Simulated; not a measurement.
# HSiCaGa, PBE: a self-consistent calculation at fixed positions

Program: an electronic-structure code (development build), plane waves with its own PAW datasets. The cell is a crystal's, with a point defect. It was generated, and needn't be a real material.

## Input

Lengths are in Å, energies in eV and positions fractional. Keys for the starting density, mixing and convergence are left out.

```yaml
crystal:
  lattice:
    - [3.933115, 0.051353, 0.041825]
    - [-1.922085, 3.361015, 0.007338]
    - [0.048692, 0.037977, 4.730163]
  atoms:
    - { symbol: H, position: [0.676177, 0.363875, 0.911019] }
    - { symbol: Si, position: [0.324797, 0.655217, 0.419915] }
    - { symbol: Ca, position: [0.667133, 0.344561, 0.588987] }
    - { symbol: Ga, position: [0.980522, 0.978484, 0.996636] }
kpoints:
  mp_grid: { grid: [5, 5, 4], shift: [0.5, 0.5, 0.0] }
magnetization:
  spin_polarized: false
scf:
  occupations: { method: fermi_dirac }
  lower_state_search: "off"
hamiltonian:
  pseudopotentials: { kind: paw }
  xc: pbe
basis:
  ecutwfc: 420
```

## Result

- Free energy: -6246.7674 eV per cell, -1561.6918 eV per atom (its zero depends on the PAW datasets)
- Energy extrapolated to zero smearing: -6246.7213 eV per cell
- Valence electrons: 28
- k-points at the start of the run: 51
- Spin: not polarised

Electrons near each atom are the smooth valence density's integral over a sphere (radii in Å: H 0.66, Si 1.40, Ca 1.40, Ga 1.40). The spheres may overlap, only waves up to 11 Å⁻¹ are summed, and the values aren't ionic charges.

| Atom | Electrons |
|---|---|
| H 1 | 0.72 |
| Si 2 | 3.34 |
| Ca 3 | 9.35 |
| Ga 4 | 11.73 |

Long-wave Fourier components of the smooth valence density, as its integral over the cell times exp(-iG·r), in electrons:

| h k l | d, Å | Re | Im |
|---|---|---|---|
| 0 0 1 | 4.729 | 3.05 | 3.63 |
| 1 0 0 | 3.439 | 5.46 | 6.04 |
| 0 1 0 | 3.385 | 4.70 | -3.27 |
| 1 -1 0 | 3.362 | 5.87 | -5.17 |
| 1 0 1 | 2.817 | 7.82 | -2.87 |
| 0 1 1 | 2.774 | 13.9 | 2.41 |
| 1 -1 1 | 2.753 | 13.8 | 1.71 |
| 1 0 -1 | 2.747 | 13.8 | -0.46 |
| 0 1 -1 | 2.732 | 8.12 | 5.22 |
| 1 -1 -1 | 2.728 | 7.47 | 3.70 |
| 0 0 2 | 2.365 | 10.3 | -2.82 |
| 1 1 0 | 1.980 | 10.7 | 1.37 |
| 1 0 2 | 1.973 | 8.21 | 4.10 |
| 2 -1 0 | 1.966 | 10.8 | 1.00 |

This state isn't known to be the ground state.
